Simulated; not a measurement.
# Si2Se4Hg, r2SCAN: a self-consistent calculation at fixed positions

Program: an electronic-structure code (development build), plane waves with its own PAW datasets. The cell is a known structure type with other elements put in, then strained and with its atoms displaced. It was generated, and needn't be a real material.

## Input

Lengths are in Å, energies in eV and positions fractional. Keys for the starting density, mixing and convergence are left out.

```yaml
crystal:
  lattice:
    - [-0.005223, 5.511433, -0.077242]
    - [6.003517, -0.005223, 0.026885]
    - [2.973791, 2.825955, -5.396027]
  atoms:
    - { symbol: Si, position: [0.718262, 0.26507, 0.516452] }
    - { symbol: Se, position: [0.336307, 0.351195, 0.769501] }
    - { symbol: Se, position: [0.64515, 0.113679, 0.221501] }
    - { symbol: Se, position: [0.924056, 0.85644, 0.740099] }
    - { symbol: Se, position: [0.118161, 0.622446, 0.265259] }
    - { symbol: Si, position: [0.526659, 0.530362, 0.005138] }
    - { symbol: Hg, position: [0.982232, 0.983249, 0.013608] }
kpoints:
  mp_grid: { grid: [4, 4, 4], shift: [0.0, 0.5, 0.0] }
magnetization:
  spin_polarized: false
scf:
  occupations: { method: fermi_dirac, width: 0.0194 }
  lower_state_search: "off"
hamiltonian:
  pseudopotentials: { kind: paw }
  xc: r2scan
basis:
  ecutwfc: 500
```

## Result

- Free energy: -37015.5105 eV per cell, -5287.9301 eV per atom (its zero depends on the PAW datasets)
- Energy extrapolated to zero smearing: -37015.5069 eV per cell
- Valence electrons: 92
- k-points at the start of the run: 32
- Spin: not polarised

Electrons near each atom are the smooth valence density's integral over a sphere (radii in Å: Si 1.40, Se 1.40, Hg 1.40). The spheres may overlap, only waves up to 11 Å⁻¹ are summed, and the values aren't ionic charges.

| Atom | Electrons |
|---|---|
| Si 1 | 3.07 |
| Se 2 | 15.22 |
| Se 3 | 15.33 |
| Se 4 | 15.13 |
| Se 5 | 15.15 |
| Si 6 | 3.12 |
| Hg 7 | 19.19 |

Long-wave Fourier components of the smooth valence density, as its integral over the cell times exp(-iG·r), in electrons:

| h k l | d, Å | Re | Im |
|---|---|---|---|
| 0 0 1 | 5.369 | 18.8 | -1.09 |
| 0 1 0 | 5.261 | 14.9 | 0.05 |
| 0 1 1 | 5.220 | 17.0 | -1.36 |
| 1 0 1 | 4.958 | 17.1 | 2.90 |
| 1 0 0 | 4.848 | 20.2 | 0.59 |
| 1 -1 0 | 4.063 | 14.2 | -2.30 |
| 1 1 1 | 4.056 | 15.2 | 0.64 |
| 1 -1 1 | 3.282 | 21.2 | 44.3 |
| 1 1 2 | 3.259 | 18.5 | -45.0 |
| 1 1 0 | 3.215 | 12.9 | 47.0 |
| 1 -1 -1 | 3.199 | 9.67 | -41.3 |
| 0 1 -1 | 3.087 | 11.8 | -0.06 |
| 0 1 2 | 3.062 | 10.0 | -9.02 |
| 1 0 2 | 3.040 | 13.1 | 4.98 |

This state isn't known to be the ground state.
